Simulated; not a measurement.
# K2Br2Zn8Bi, PBE: a self-consistent calculation at fixed positions

Program: an electronic-structure code (development build), plane waves with its own PAW datasets. The cell is a crystal's, with a point defect. It was generated, and needn't be a real material.

## Input

Lengths are in Å, energies in eV and positions fractional. Keys for the starting density, mixing and convergence are left out.

```yaml
crystal:
  lattice:
    - [-0.154482, 6.954163, -0.071]
    - [6.730238, -0.154482, 0.075353]
    - [3.220123, 3.463683, -6.131746]
  atoms:
    - { symbol: K, position: [0.987128, 0.057562, 0.026416] }
    - { symbol: K, position: [0.514187, 0.491344, 0.997307] }
    - { symbol: Br, position: [0.725966, 0.196639, 0.494125] }
    - { symbol: Br, position: [0.258588, 0.742601, 0.490346] }
    - { symbol: Zn, position: [0.801256, 0.301098, 0.710178] }
    - { symbol: Zn, position: [0.295835, 0.478673, 0.734983] }
    - { symbol: Zn, position: [0.440609, 0.94814, 0.718237] }
    - { symbol: Zn, position: [0.986415, 0.831687, 0.688277] }
    - { symbol: Zn, position: [0.696349, 0.509858, 0.306062] }
    - { symbol: Zn, position: [0.160519, 0.677527, 0.274687] }
    - { symbol: Zn, position: [0.029517, 0.19872, 0.263788] }
    - { symbol: Zn, position: [0.514466, 0.975673, 0.312677] }
    - { symbol: Bi, position: [0.717237, 0.768658, 0.54401] }
kpoints:
  mp_grid: { grid: [3, 3, 3], shift: [0.0, 0.0, 0.5] }
magnetization:
  spin_polarized: false
scf:
  occupations: { method: fermi_dirac }
  lower_state_search: "off"
hamiltonian:
  pseudopotentials: { kind: paw }
  xc: pbe
basis:
  ecutwfc: 420
```

## Result

- Free energy: -47572.5383 eV per cell, -3659.4260 eV per atom (its zero depends on the PAW datasets)
- Energy extrapolated to zero smearing: -47572.4646 eV per cell
- Valence electrons: 143
- k-points at the start of the run: 14
- Spin: not polarised

Electrons near each atom are the smooth valence density's integral over a sphere (radii in Å: K 1.40, Br 1.40, Zn 1.40, Bi 1.40). The spheres may overlap, only waves up to 11 Å⁻¹ are summed, and the values aren't ionic charges.

| Atom | Electrons |
|---|---|
| K 1 | 8.04 |
| K 2 | 8.02 |
| Br 3 | 7.15 |
| Br 4 | 7.31 |
| Zn 5 | 11.21 |
| Zn 6 | 11.47 |
| Zn 7 | 11.75 |
| Zn 8 | 11.44 |
| Zn 9 | 11.41 |
| Zn 10 | 11.25 |
| Zn 11 | 11.63 |
| Zn 12 | 12.06 |
| Bi 13 | 13.18 |

Long-wave Fourier components of the smooth valence density, as its integral over the cell times exp(-iG·r), in electrons:

| h k l | d, Å | Re | Im |
|---|---|---|---|
| 0 0 1 | 6.132 | -28.4 | 2.03 |
| 1 0 1 | 6.097 | 3.88 | -18.6 |
| 1 0 0 | 5.994 | -0.53 | 10.4 |
| 0 1 0 | 5.950 | 2.49 | 12.5 |
| 0 1 1 | 5.843 | -8.43 | -16.5 |
| 1 -1 0 | 4.944 | -7.27 | 8.33 |
| 1 1 1 | 4.727 | -2.45 | -0.30 |
| 1 -1 1 | 3.906 | 15.3 | 3.61 |
| 1 -1 -1 | 3.793 | 15.3 | -0.86 |
| 1 1 0 | 3.747 | 14.3 | -5.68 |
| 1 1 2 | 3.741 | 11.8 | 0.56 |
| 1 0 2 | 3.554 | -2.72 | 3.49 |
| 0 1 -1 | 3.527 | -2.25 | -15.3 |
| 1 0 -1 | 3.493 | 3.27 | -6.85 |

This state isn't known to be the ground state.
